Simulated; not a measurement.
# CoGe3Ca2, PBE: a self-consistent calculation at fixed positions

Program: an electronic-structure code (development build), plane waves with its own PAW datasets. The cell is a known structure type with other elements put in, then strained and with its atoms displaced. It was generated, and needn't be a real material.

## Input

Lengths are in Å, energies in eV and positions fractional. Keys for the starting density, mixing and convergence are left out.

```yaml
crystal:
  lattice:
    - [2.551275, 2.487706, -0.005247]
    - [2.666355, -2.609747, 0.004919]
    - [1.65798, -0.014823, -12.077424]
  atoms:
    - { symbol: Co, position: [0.679774, 0.714353, 0.499492] }
    - { symbol: Ge, position: [0.17267, 0.138072, 0.508874] }
    - { symbol: Ge, position: [0.859994, 0.822432, 0.322851] }
    - { symbol: Ca, position: [0.324263, 0.346087, 0.264915] }
    - { symbol: Ca, position: [0.157169, 0.195492, 0.714811] }
    - { symbol: Ge, position: [0.696171, 0.688604, 0.669996] }
kpoints:
  mp_grid: { grid: [5, 5, 2], shift: [0.5, 0.0, 0.0] }
magnetization:
  spin_polarized: false
scf:
  occupations: { method: fermi_dirac }
  lower_state_search: "off"
hamiltonian:
  pseudopotentials: { kind: paw }
  xc: pbe
basis:
  ecutwfc: 420
```

## Result

- Free energy: -21641.4451 eV per cell, -3606.9075 eV per atom (its zero depends on the PAW datasets)
- Energy extrapolated to zero smearing: -21641.3527 eV per cell
- Valence electrons: 79
- k-points at the start of the run: 26
- Spin: not polarised

Electrons near each atom are the smooth valence density's integral over a sphere (radii in Å: Co 1.39, Ge 1.40, Ca 1.40). The spheres may overlap, only waves up to 11 Å⁻¹ are summed, and the values aren't ionic charges.

| Atom | Electrons |
|---|---|
| Co 1 | 17.16 |
| Ge 2 | 12.96 |
| Ge 3 | 13.26 |
| Ca 4 | 8.78 |
| Ca 5 | 8.94 |
| Ge 6 | 13.46 |

Long-wave Fourier components of the smooth valence density, as its integral over the cell times exp(-iG·r), in electrons:

| h k l | d, Å | Re | Im |
|---|---|---|---|
| 0 0 1 | 12.077 | -45.9 | 0.24 |
| 0 0 2 | 6.039 | -2.16 | -3.96 |
| 0 0 3 | 4.026 | 3.38 | 4.50 |
| 0 1 0 | 3.713 | 3.07 | 13.6 |
| 0 1 1 | 3.648 | -3.01 | -14.1 |
| 1 0 0 | 3.546 | 3.03 | 10.3 |
| 1 0 1 | 3.494 | -2.21 | -12.3 |
| 0 1 -1 | 3.458 | -5.03 | -10.5 |
| 1 0 -1 | 3.317 | 0.49 | -6.79 |
| 0 1 2 | 3.306 | 2.71 | 9.00 |
| 1 0 2 | 3.195 | -3.76 | 8.18 |
| 0 1 -2 | 3.037 | 5.93 | 0.01 |
| 0 0 4 | 3.019 | 24.6 | -0.26 |
| 1 0 -2 | 2.937 | -2.99 | -2.53 |

This state isn't known to be the ground state.
